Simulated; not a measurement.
# RhCe2In8, PBE: a self-consistent calculation at fixed positions

Program: an electronic-structure code (development build), plane waves with its own PAW datasets. The cell is strained, with displaced atoms. It was generated, and needn't be a real material.

## Input

Lengths are in Å, energies in eV and positions fractional. Keys for the starting density, mixing and convergence are left out.

```yaml
crystal:
  lattice:
    - [4.606803, -0.037608, -0.009477]
    - [-0.037608, 4.654085, -0.012611]
    - [-0.024869, -0.033093, 12.129008]
  atoms:
    - { symbol: Rh, position: [0.001868, 0.964914, 0.993912] }
    - { symbol: Ce, position: [0.007252, 0.99737, 0.314077] }
    - { symbol: Ce, position: [0.976254, 0.007072, 0.695879] }
    - { symbol: In, position: [0.489989, 0.049315, 0.502044] }
    - { symbol: In, position: [0.987227, 0.495608, 0.502301] }
    - { symbol: In, position: [0.501492, 0.995492, 0.122261] }
    - { symbol: In, position: [0.003391, 0.517508, 0.110468] }
    - { symbol: In, position: [0.48253, 0.987929, 0.873865] }
    - { symbol: In, position: [0.013562, 0.516106, 0.879337] }
    - { symbol: In, position: [0.473477, 0.520591, 0.323129] }
    - { symbol: In, position: [0.488135, 0.529025, 0.688611] }
kpoints:
  mp_grid: { grid: [4, 4, 2], shift: [0.5, 0.5, 0.5] }
magnetization:
  spin_polarized: false
scf:
  occupations: { method: fermi_dirac }
  lower_state_search: "off"
hamiltonian:
  pseudopotentials: { kind: paw }
  xc: pbe
basis:
  ecutwfc: 420
```

## Result

- Free energy: -64340.8733 eV per cell, -5849.1703 eV per atom (its zero depends on the PAW datasets)
- Energy extrapolated to zero smearing: -64340.6442 eV per cell
- Valence electrons: 145
- k-points at the start of the run: 16
- Spin: not polarised

Electrons near each atom are the smooth valence density's integral over a sphere (radii in Å: Rh 1.40, Ce 1.40, In 1.40). The spheres may overlap, only waves up to 11 Å⁻¹ are summed, and the values aren't ionic charges.

| Atom | Electrons |
|---|---|
| Rh 1 | 16.43 |
| Ce 2 | 9.39 |
| Ce 3 | 9.42 |
| In 4 | 11.53 |
| In 5 | 11.52 |
| In 6 | 11.51 |
| In 7 | 11.57 |
| In 8 | 11.58 |
| In 9 | 11.63 |
| In 10 | 11.51 |
| In 11 | 11.52 |

Long-wave Fourier components of the smooth valence density, as its integral over the cell times exp(-iG·r), in electrons:

| h k l | d, Å | Re | Im |
|---|---|---|---|
| 0 0 1 | 12.129 | 9.53 | 2.42 |
| 0 0 2 | 6.064 | 11.8 | 2.67 |
| 0 1 0 | 4.654 | 8.96 | 5.81 |
| 1 0 0 | 4.606 | 9.43 | -3.67 |
| 0 1 -1 | 4.353 | 16.1 | 7.18 |
| 0 1 1 | 4.337 | 15.1 | 7.42 |
| 1 0 -1 | 4.312 | 17.8 | -1.58 |
| 1 0 1 | 4.300 | 16.0 | -0.43 |
| 0 0 3 | 4.043 | 0.65 | -2.37 |
| 0 1 -2 | 3.702 | 13.1 | -2.16 |
| 0 1 2 | 3.682 | 11.8 | -1.19 |
| 1 0 -2 | 3.675 | 13.9 | -0.11 |
| 1 0 2 | 3.661 | 20.2 | 1.69 |
| 1 -1 0 | 3.301 | -11.1 | -1.79 |

This state isn't known to be the ground state.
